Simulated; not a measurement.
# AuDyGe3, PBEsol: a self-consistent calculation at fixed positions

Program: an electronic-structure code (development build), plane waves with its own PAW datasets. The cell is a known structure type with other elements put in, then strained and with its atoms displaced. It was generated, and needn't be a real material.

## Input

Lengths are in Å, energies in eV and positions fractional. Keys for the starting density, mixing and convergence are left out.

```yaml
crystal:
  lattice:
    - [-0.009388, 4.25968, -0.006228]
    - [4.277436, -0.009388, -0.006785]
    - [2.141745, 2.132232, -4.82516]
  atoms:
    - { symbol: Au, position: [0.003581, 0.97309, 0.008976] }
    - { symbol: Dy, position: [0.344896, 0.365983, 0.305568] }
    - { symbol: Ge, position: [0.804709, 0.797254, 0.458456] }
    - { symbol: Ge, position: [0.596519, 0.101983, 0.823135] }
    - { symbol: Ge, position: [0.12633, 0.585574, 0.790076] }
kpoints:
  mp_grid: { grid: [5, 5, 4], shift: [0.5, 0.5, 0.0] }
magnetization:
  spin_polarized: false
scf:
  occupations: { method: fermi_dirac, width: 0.0119 }
  lower_state_search: "off"
hamiltonian:
  pseudopotentials: { kind: paw }
  xc: pbesol
basis:
  ecutwfc: 420
```

## Result

- Free energy: -36260.4396 eV per cell, -7252.0879 eV per atom (its zero depends on the PAW datasets)
- Energy extrapolated to zero smearing: -36260.4243 eV per cell
- Valence electrons: 81
- k-points at the start of the run: 51
- Spin: not polarised

Electrons near each atom are the smooth valence density's integral over a sphere (radii in Å: Au 1.40, Dy 1.40, Ge 1.40). The spheres may overlap, only waves up to 11 Å⁻¹ are summed, and the values aren't ionic charges.

| Atom | Electrons |
|---|---|
| Au 1 | 18.61 |
| Dy 2 | 18.02 |
| Ge 3 | 13.47 |
| Ge 4 | 13.41 |
| Ge 5 | 13.34 |

Long-wave Fourier components of the smooth valence density, as its integral over the cell times exp(-iG·r), in electrons:

| h k l | d, Å | Re | Im |
|---|---|---|---|
| 0 0 1 | 4.819 | 6.62 | 2.86 |
| 0 1 1 | 3.914 | 8.55 | 0.93 |
| 0 1 0 | 3.905 | 6.52 | 0.89 |
| 1 0 1 | 3.900 | 4.26 | 0.13 |
| 1 0 0 | 3.892 | 8.09 | -3.80 |
| 1 -1 0 | 3.025 | 14.8 | 1.15 |
| 1 1 1 | 3.012 | 14.0 | -2.41 |
| 0 1 2 | 2.573 | 23.5 | 11.9 |
| 1 0 2 | 2.568 | 17.2 | 10.1 |
| 0 1 -1 | 2.565 | 16.4 | -9.58 |
| 1 -1 -1 | 2.562 | -7.80 | 27.7 |
| 1 -1 1 | 2.562 | -9.20 | -30.9 |
| 1 0 -1 | 2.561 | 12.6 | -8.44 |
| 1 1 2 | 2.559 | -10.8 | -24.4 |

This state isn't known to be the ground state.
